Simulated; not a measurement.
# Zn4Au2Cu2, a composed functional: a self-consistent calculation at fixed positions

Program: an electronic-structure code (development build), plane waves with its own PAW datasets. The cell is strained, with displaced atoms. It was generated, and needn't be a real material.

## Input

Lengths are in Å, energies in eV and positions fractional. Keys for the starting density, mixing and convergence are left out.

```yaml
crystal:
  lattice:
    - [-3.104749, 6.020556, 2.981504]
    - [3.088078, -0.02152, 3.007873]
    - [3.181842, 3.106466, -0.115284]
  atoms:
    - { symbol: Zn, position: [0.115881, 0.357074, 0.234631] }
    - { symbol: Zn, position: [0.608308, 0.851984, 0.27452] }
    - { symbol: Zn, position: [0.355336, 0.108348, 0.810096] }
    - { symbol: Zn, position: [0.84413, 0.569625, 0.755443] }
    - { symbol: Au, position: [0.013652, 0.036826, 0.942687] }
    - { symbol: Au, position: [0.518888, 0.561565, 0.951959] }
    - { symbol: Cu, position: [0.292948, 0.804914, 0.455188] }
    - { symbol: Cu, position: [0.717208, 0.217556, 0.470953] }
kpoints:
  mp_grid: { grid: [3, 5, 5], shift: [0.5, 0.0, 0.5] }
magnetization:
  spin_polarized: false
scf:
  occupations: { method: fermi_dirac, width: 0.0681 }
  lower_state_search: "off"
hamiltonian:
  pseudopotentials: { kind: paw }
  xc:
    exchange: { pbe: { weight: 1.0, kappa: 0.86, mu: 0.2606 } }
    correlation: pbesol
basis:
  ecutwfc: 420
```

## Result

- Free energy: -53132.4013 eV per cell, -6641.5502 eV per atom (its zero depends on the PAW datasets)
- Energy extrapolated to zero smearing: -53132.3876 eV per cell
- Valence electrons: 124
- k-points at the start of the run: 38
- Spin: not polarised

Electrons near each atom are the smooth valence density's integral over a sphere (radii in Å: Zn 1.40, Au 1.40, Cu 1.40). The spheres may overlap, only waves up to 11 Å⁻¹ are summed, and the values aren't ionic charges.

| Atom | Electrons |
|---|---|
| Zn 1 | 11.32 |
| Zn 2 | 11.63 |
| Zn 3 | 11.59 |
| Zn 4 | 11.49 |
| Au 5 | 18.03 |
| Au 6 | 18.15 |
| Cu 7 | 18.60 |
| Cu 8 | 18.57 |

Long-wave Fourier components of the smooth valence density, as its integral over the cell times exp(-iG·r), in electrons:

| h k l | d, Å | Re | Im |
|---|---|---|---|
| 1 0 0 | 7.037 | -9.38 | 0.89 |
| 1 0 1 | 3.780 | 4.13 | -1.46 |
| 0 1 1 | 3.745 | -4.42 | -3.55 |
| 0 1 0 | 3.696 | 7.80 | -0.33 |
| 0 0 1 | 3.686 | -1.65 | 1.10 |
| 1 -1 0 | 3.542 | -5.49 | 4.36 |
| 2 0 0 | 3.518 | -4.37 | -4.34 |
| 1 1 1 | 3.506 | -1.59 | -4.83 |
| 1 -1 -1 | 3.137 | 19.6 | -10.8 |
| 2 0 1 | 3.061 | 16.7 | 3.37 |
| 1 1 0 | 3.056 | 14.9 | -22.1 |
| 1 0 -1 | 2.916 | 8.81 | -6.03 |
| 2 -1 0 | 2.811 | 5.62 | -1.93 |
| 2 1 1 | 2.754 | 20.2 | 10.4 |

This state isn't known to be the ground state.
